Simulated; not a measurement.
# S8Cu4Zn2Ge2, a composed functional: a self-consistent calculation at fixed positions

Program: an electronic-structure code (development build), plane waves with its own PAW datasets. The cell is a known structure type with other elements put in, at an estimated volume. It was generated, and needn't be a real material.

## Input

Lengths are in Å, energies in eV and positions fractional. Keys for the starting density, mixing and convergence are left out.

```yaml
crystal:
  lattice:
    - [7.530023, 0.0, 0.0]
    - [0.0, 6.416966, 0.0]
    - [0.0, 0.0, 6.166356]
  atoms:
    - { symbol: S, position: [0.226, 0.344, 0.359] }
    - { symbol: S, position: [0.274, 0.656, 0.859] }
    - { symbol: S, position: [0.774, 0.344, 0.359] }
    - { symbol: S, position: [0.726, 0.656, 0.859] }
    - { symbol: S, position: [0.0, 0.199, 0.838] }
    - { symbol: S, position: [0.5, 0.801, 0.338] }
    - { symbol: Cu, position: [0.252, 0.324, 0.0] }
    - { symbol: Cu, position: [0.248, 0.676, 0.5] }
    - { symbol: Cu, position: [0.748, 0.324, 0.0] }
    - { symbol: Cu, position: [0.752, 0.676, 0.5] }
    - { symbol: S, position: [0.0, 0.851, 0.394] }
    - { symbol: S, position: [0.5, 0.149, 0.894] }
    - { symbol: Zn, position: [0.0, 0.848, 0.995] }
    - { symbol: Zn, position: [0.5, 0.152, 0.495] }
    - { symbol: Ge, position: [0.0, 0.179, 0.49] }
    - { symbol: Ge, position: [0.5, 0.821, 0.99] }
kpoints:
  mp_grid: { grid: [3, 3, 3], shift: [0.0, 0.5, 0.0] }
magnetization:
  spin_polarized: false
scf:
  occupations: { method: fermi_dirac }
  lower_state_search: "off"
hamiltonian:
  pseudopotentials: { kind: paw }
  xc:
    exchange: { pbe: { weight: 1.0, kappa: 0.868, mu: 0.1495 } }
    correlation: pbe
basis:
  ecutwfc: 420
```

## Result

- Free energy: -48591.2567 eV per cell, -3036.9535 eV per atom (its zero depends on the PAW datasets)
- Energy extrapolated to zero smearing: -48591.2562 eV per cell
- Valence electrons: 176
- k-points at the start of the run: 8
- Spin: not polarised

Electrons near each atom are the smooth valence density's integral over a sphere (radii in Å: S 1.32, Cu 1.40, Zn 1.40, Ge 1.40). The spheres may overlap, only waves up to 11 Å⁻¹ are summed, and the values aren't ionic charges.

| Atom | Electrons |
|---|---|
| S 1 | 5.53 |
| S 2 | 5.53 |
| S 3 | 5.53 |
| S 4 | 5.53 |
| S 5 | 5.54 |
| S 6 | 5.54 |
| Cu 7 | 18.89 |
| Cu 8 | 18.89 |
| Cu 9 | 18.89 |
| Cu 10 | 18.89 |
| S 11 | 5.51 |
| S 12 | 5.51 |
| Zn 13 | 11.11 |
| Zn 14 | 11.11 |
| Ge 15 | 13.70 |
| Ge 16 | 13.70 |

Long-wave Fourier components of the smooth valence density, as its integral over the cell times exp(-iG·r), in electrons:

| h k l | d, Å | Re | Im |
|---|---|---|---|
| 0 1 0 | 6.417 | -10.5 | 0.00 |
| 1 1 0 | 4.884 | 0.00 | -7.27 |
| 1 -1 0 | 4.884 | 0.00 | 7.27 |
| 1 0 1 | 4.771 | -7.82 | -0.83 |
| 1 0 -1 | 4.771 | -7.82 | 0.83 |
| 0 1 1 | 4.446 | -1.62 | -23.4 |
| 0 1 -1 | 4.446 | 1.62 | -23.4 |
| 1 1 1 | 3.829 | 0.51 | 0.03 |
| 1 1 -1 | 3.829 | 0.51 | -0.03 |
| 1 -1 1 | 3.829 | 0.51 | 0.03 |
| 1 -1 -1 | 3.829 | 0.51 | -0.03 |
| 2 0 0 | 3.765 | -23.0 | 0.00 |
| 2 1 0 | 3.247 | 57.4 | 0.00 |
| 2 -1 0 | 3.247 | 57.4 | 0.00 |

This state isn't known to be the ground state.
